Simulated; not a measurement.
# Y4Be4S4, PBE: a self-consistent calculation at fixed positions

Program: an electronic-structure code (development build), plane waves with its own PAW datasets. The cell is a known structure type with other elements put in, then strained and with its atoms displaced. It was generated, and needn't be a real material.

## Input

Lengths are in Å, energies in eV and positions fractional. Keys for the starting density, mixing and convergence are left out.

```yaml
crystal:
  lattice:
    - [4.252417, 0.063731, -0.038151]
    - [-2.071015, 3.381033, -0.037419]
    - [-0.156784, -0.268082, 16.685763]
  atoms:
    - { symbol: "Y", position: [0.975132, 0.018329, 0.990898] }
    - { symbol: "Y", position: [0.021346, 0.014261, 0.495702] }
    - { symbol: Be, position: [0.985239, 0.002316, 0.247648] }
    - { symbol: Be, position: [0.010948, 0.022013, 0.750184] }
    - { symbol: "Y", position: [0.334087, 0.672771, 0.250396] }
    - { symbol: "Y", position: [0.68801, 0.342209, 0.745741] }
    - { symbol: Be, position: [0.30975, 0.640691, 0.752616] }
    - { symbol: Be, position: [0.643406, 0.329401, 0.252885] }
    - { symbol: S, position: [0.316846, 0.673289, 0.085775] }
    - { symbol: S, position: [0.674617, 0.350576, 0.587131] }
    - { symbol: S, position: [0.317503, 0.646355, 0.41384] }
    - { symbol: S, position: [0.672539, 0.356871, 0.912869] }
kpoints:
  mp_grid: { grid: [5, 5, 1], shift: [0.5, 0.0, 0.0] }
magnetization:
  spin_polarized: false
scf:
  occupations: { method: fermi_dirac }
  lower_state_search: "off"
hamiltonian:
  pseudopotentials: { kind: paw }
  xc: pbe
basis:
  ecutwfc: 420
```

## Result

- Free energy: -19377.5566 eV per cell, -1614.7964 eV per atom (its zero depends on the PAW datasets)
- Energy extrapolated to zero smearing: -19377.4534 eV per cell
- Valence electrons: 76
- k-points at the start of the run: 13
- Spin: not polarised

Electrons near each atom are the smooth valence density's integral over a sphere (radii in Å: Y 1.40, Be 1.31, S 1.32). The spheres may overlap, only waves up to 11 Å⁻¹ are summed, and the values aren't ionic charges.

| Atom | Electrons |
|---|---|
| Y 1 | 8.83 |
| Y 2 | 8.81 |
| Be 3 | 2.12 |
| Be 4 | 2.17 |
| Y 5 | 9.43 |
| Y 6 | 9.43 |
| Be 7 | 2.14 |
| Be 8 | 2.14 |
| S 9 | 5.33 |
| S 10 | 5.37 |
| S 11 | 5.42 |
| S 12 | 5.44 |

Long-wave Fourier components of the smooth valence density, as its integral over the cell times exp(-iG·r), in electrons:

| h k l | d, Å | Re | Im |
|---|---|---|---|
| 0 0 1 | 16.677 | -0.28 | 0.39 |
| 0 0 2 | 8.339 | 2.88 | 1.20 |
| 0 0 3 | 5.559 | 0.64 | 0.75 |
| 0 0 4 | 4.169 | 23.8 | 2.89 |
| 1 0 0 | 3.658 | 1.56 | 0.22 |
| 1 0 -1 | 3.598 | 16.3 | 0.64 |
| 1 -1 0 | 3.559 | -0.51 | 1.12 |
| 1 0 1 | 3.549 | -16.0 | 2.64 |
| 1 -1 1 | 3.482 | 14.3 | 1.95 |
| 1 -1 -1 | 3.479 | -15.1 | 1.43 |
| 0 1 0 | 3.410 | -1.10 | -0.88 |
| 1 0 -2 | 3.390 | 13.2 | -1.29 |
| 0 1 -1 | 3.362 | -14.0 | 0.99 |
| 0 0 5 | 3.335 | -1.02 | 0.59 |

This state isn't known to be the ground state.
